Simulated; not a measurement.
# Au4I4, PBE: a self-consistent calculation at fixed positions

Program: an electronic-structure code (development build), plane waves with its own PAW datasets. The cell is strained, with displaced atoms. It was generated, and needn't be a real material.

## Input

Lengths are in Å, energies in eV and positions fractional. Keys for the starting density, mixing and convergence are left out.

```yaml
crystal:
  lattice:
    - [4.306031, -0.016844, -0.005739]
    - [-0.016844, 4.234815, 0.014588]
    - [-0.018113, 0.046045, 13.613673]
  atoms:
    - { symbol: Au, position: [0.007747, 0.000274, 0.999902] }
    - { symbol: Au, position: [0.491706, 0.983914, 0.498628] }
    - { symbol: Au, position: [0.506305, 0.518808, 0.001964] }
    - { symbol: Au, position: [0.988698, 0.528897, 0.494898] }
    - { symbol: I, position: [0.257224, 0.195231, 0.159644] }
    - { symbol: I, position: [0.263631, 0.262632, 0.652139] }
    - { symbol: I, position: [0.736713, 0.747582, 0.350787] }
    - { symbol: I, position: [0.743385, 0.743348, 0.840284] }
kpoints:
  mp_grid: { grid: [4, 4, 2], shift: [0.5, 0.0, 0.0] }
magnetization:
  spin_polarized: false
scf:
  occupations: { method: fermi_dirac, width: 0.0923 }
  lower_state_search: "off"
hamiltonian:
  pseudopotentials: { kind: paw }
  xc: pbe
basis:
  ecutwfc: 420
```

## Result

- Free energy: -82648.7668 eV per cell, -10331.0958 eV per atom (its zero depends on the PAW datasets)
- Energy extrapolated to zero smearing: -82648.7667 eV per cell
- Valence electrons: 144
- k-points at the start of the run: 16
- Spin: not polarised

Electrons near each atom are the smooth valence density's integral over a sphere (radii in Å: Au 1.40, I 1.40). The spheres may overlap, only waves up to 11 Å⁻¹ are summed, and the values aren't ionic charges.

| Atom | Electrons |
|---|---|
| Au 1 | 17.83 |
| Au 2 | 17.92 |
| Au 3 | 17.78 |
| Au 4 | 17.94 |
| I 5 | 15.11 |
| I 6 | 15.12 |
| I 7 | 15.27 |
| I 8 | 15.10 |

Long-wave Fourier components of the smooth valence density, as its integral over the cell times exp(-iG·r), in electrons:

| h k l | d, Å | Re | Im |
|---|---|---|---|
| 0 0 1 | 13.613 | -1.53 | -0.78 |
| 0 0 2 | 6.807 | 46.2 | 1.15 |
| 0 0 3 | 4.538 | -0.94 | -3.11 |
| 1 0 0 | 4.306 | -3.30 | 0.16 |
| 0 1 0 | 4.235 | 2.82 | 6.59 |
| 1 0 -1 | 4.109 | 1.48 | -0.44 |
| 1 0 1 | 4.102 | -0.14 | -0.76 |
| 0 1 1 | 4.051 | 2.50 | -6.30 |
| 0 1 -1 | 4.036 | 2.66 | 1.90 |
| 1 0 -2 | 3.643 | 44.1 | -0.49 |
| 1 0 2 | 3.635 | -42.1 | 1.57 |
| 0 1 2 | 3.607 | -43.2 | 1.90 |
| 0 1 -2 | 3.585 | 41.5 | 9.02 |
| 0 0 4 | 3.403 | 19.3 | 2.17 |

This state isn't known to be the ground state.
